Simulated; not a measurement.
# Cu4O2Cl4, RPBE: a self-consistent calculation at fixed positions

Program: an electronic-structure code (development build), plane waves with its own PAW datasets. The cell matches entry 2002180 of the Crystallography Open Database, at 0.971 times its volume per atom.

## Input

Lengths are in Å, energies in eV and positions fractional. Keys for the starting density, mixing and convergence are left out.

```yaml
crystal:
  lattice:
    - [0.0, 4.754529, 3.694501]
    - [0.0, -4.754529, 3.694501]
    - [4.802059, 0.0, -3.694501]
  atoms:
    - { symbol: Cu, position: [0.0, 0.0, 0.0] }
    - { symbol: Cu, position: [0.5, 0.0, 0.5] }
    - { symbol: Cu, position: [0.5, 0.0, 0.0] }
    - { symbol: Cu, position: [0.5, 0.5, 0.5] }
    - { symbol: O, position: [0.375, 0.125, 0.25] }
    - { symbol: O, position: [0.625, 0.875, 0.75] }
    - { symbol: Cl, position: [0.074, 0.824, 0.648] }
    - { symbol: Cl, position: [0.676, 0.426, 0.852] }
    - { symbol: Cl, position: [0.926, 0.176, 0.352] }
    - { symbol: Cl, position: [0.324, 0.574, 0.148] }
kpoints:
  mp_grid: { grid: [4, 4, 4], shift: [0.0, 0.0, 0.0] }
magnetization:
  spin_polarized: false
scf:
  occupations: { method: fermi_dirac }
  lower_state_search: "off"
hamiltonian:
  pseudopotentials: { kind: paw }
  xc: rpbe
basis:
  ecutwfc: 420
```

## Result

- Free energy: -31992.6579 eV per cell, -3199.2658 eV per atom (its zero depends on the PAW datasets)
- Energy extrapolated to zero smearing: -31992.5269 eV per cell
- Valence electrons: 116
- k-points at the start of the run: 18
- Spin: not polarised

Electrons near each atom are the smooth valence density's integral over a sphere (radii in Å: Cu 1.40, O 0.95, Cl 1.28). The spheres may overlap, only waves up to 11 Å⁻¹ are summed, and the values aren't ionic charges.

| Atom | Electrons |
|---|---|
| Cu 1 | 18.91 |
| Cu 2 | 18.91 |
| Cu 3 | 18.91 |
| Cu 4 | 18.91 |
| O 5 | 5.69 |
| O 6 | 5.69 |
| Cl 7 | 6.27 |
| Cl 8 | 6.27 |
| Cl 9 | 6.27 |
| Cl 10 | 6.27 |

Long-wave Fourier components of the smooth valence density, as the integral over the cell of the density times exp(-iG·r), in electrons:

| h k l | d, Å | Re | Im |
|---|---|---|---|
| 0 1 0 | 4.987 | 36.6 | 0.00 |
| 0 1 -1 | 4.987 | 36.6 | 0.00 |
| 1 0 0 | 4.987 | -36.6 | 0.00 |
| 1 0 -1 | 4.987 | 36.6 | 0.00 |
| 1 -1 1 | 3.379 | 3.63 | 0.00 |
| 1 -1 -1 | 3.379 | -3.63 | 0.00 |
| 1 1 0 | 2.928 | 2.15 | 0.00 |
| 1 1 -2 | 2.928 | -2.15 | 0.00 |
| 0 2 -1 | 2.917 | 22.1 | 0.00 |
| 2 0 -1 | 2.917 | -22.1 | 0.00 |
| 0 1 1 | 2.807 | 14.8 | 0.00 |
| 0 1 -2 | 2.807 | 14.8 | 0.00 |
| 1 0 1 | 2.807 | 14.8 | 0.00 |
| 1 0 -2 | 2.807 | -14.8 | 0.00 |

This state isn't known to be the ground state.
